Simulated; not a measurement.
# Cr2N2, a composed functional: a self-consistent calculation at fixed positions

Program: an electronic-structure code (development build), plane waves with its own PAW datasets. The cell is a known structure type with other elements put in, at an estimated volume. It was generated, and needn't be a real material.

## Input

Lengths are in Å, energies in eV and positions fractional. Keys for the starting density, mixing and convergence are left out.

```yaml
crystal:
  lattice:
    - [0.0, 4.47518, 4.47518]
    - [2.23759, 0.0, 2.23759]
    - [2.23759, 2.23759, 0.0]
  atoms:
    - { symbol: Cr, position: [0.0, 0.0, 0.0], spin: 3.0 }
    - { symbol: Cr, position: [0.5, 0.0, 0.0], spin: -3.0 }
    - { symbol: "N", position: [0.25, 0.5, 0.5] }
    - { symbol: "N", position: [0.75, 0.5, 0.5] }
kpoints:
  mp_grid: { grid: [4, 7, 7], shift: [0.0, 0.0, 0.0] }
magnetization:
  spin_polarized: true
scf:
  occupations: { method: cold, width: 0.0135 }
hamiltonian:
  pseudopotentials: { kind: paw }
  xc: { exchange: pbe, correlation: vwn5 }
basis:
  ecutwfc: 420
```

## Result

- Free energy: -7588.4528 eV per cell, -1897.1132 eV per atom (its zero depends on the PAW datasets)
- Energy extrapolated to zero smearing: -7588.4528 eV per cell
- Valence electrons: 38
- k-points at the start of the run: 60
- Spin: collinear
- Total spin moment of the cell: about 0.0 μB

Electrons near each atom are the smooth valence density's integral over a sphere (radii in Å: Cr 1.40, N 1.02). The spheres may overlap, only waves up to 11 Å⁻¹ are summed, and the values aren't ionic charges. The spin moments are the program's own, from other spheres that don't overlap.

| Atom | Electrons | Spin moment, μB |
|---|---|---|
| Cr 1 | 13.21 | 2.56 |
| Cr 2 | 13.21 | -2.56 |
| N 3 | 4.81 | 0.00 |
| N 4 | 4.81 | 0.00 |

Long-wave Fourier components of the smooth valence density, as its integral over the cell times exp(-iG·r), in electrons:

| h k l | d, Å | Re | Im |
|---|---|---|---|
| 0 0 1 | 2.584 | 10.8 | 0.00 |
| 0 1 0 | 2.584 | 10.8 | 0.00 |
| 2 0 0 | 2.584 | 10.9 | 0.00 |
| 2 1 1 | 2.584 | 10.8 | 0.00 |
| 0 1 1 | 2.238 | 19.9 | 0.00 |
| 2 0 1 | 2.238 | 19.9 | 0.00 |
| 2 1 0 | 2.238 | 19.9 | 0.00 |
| 0 1 -1 | 1.582 | 12.2 | 0.00 |
| 2 0 -1 | 1.582 | 12.3 | 0.00 |
| 2 1 2 | 1.582 | 12.2 | 0.00 |
| 2 2 1 | 1.582 | 12.2 | 0.00 |
| 2 -1 0 | 1.582 | 12.3 | 0.00 |
| 4 1 1 | 1.582 | 12.3 | 0.00 |
| 0 1 2 | 1.349 | 6.01 | 0.00 |

This state isn't known to be the ground state.
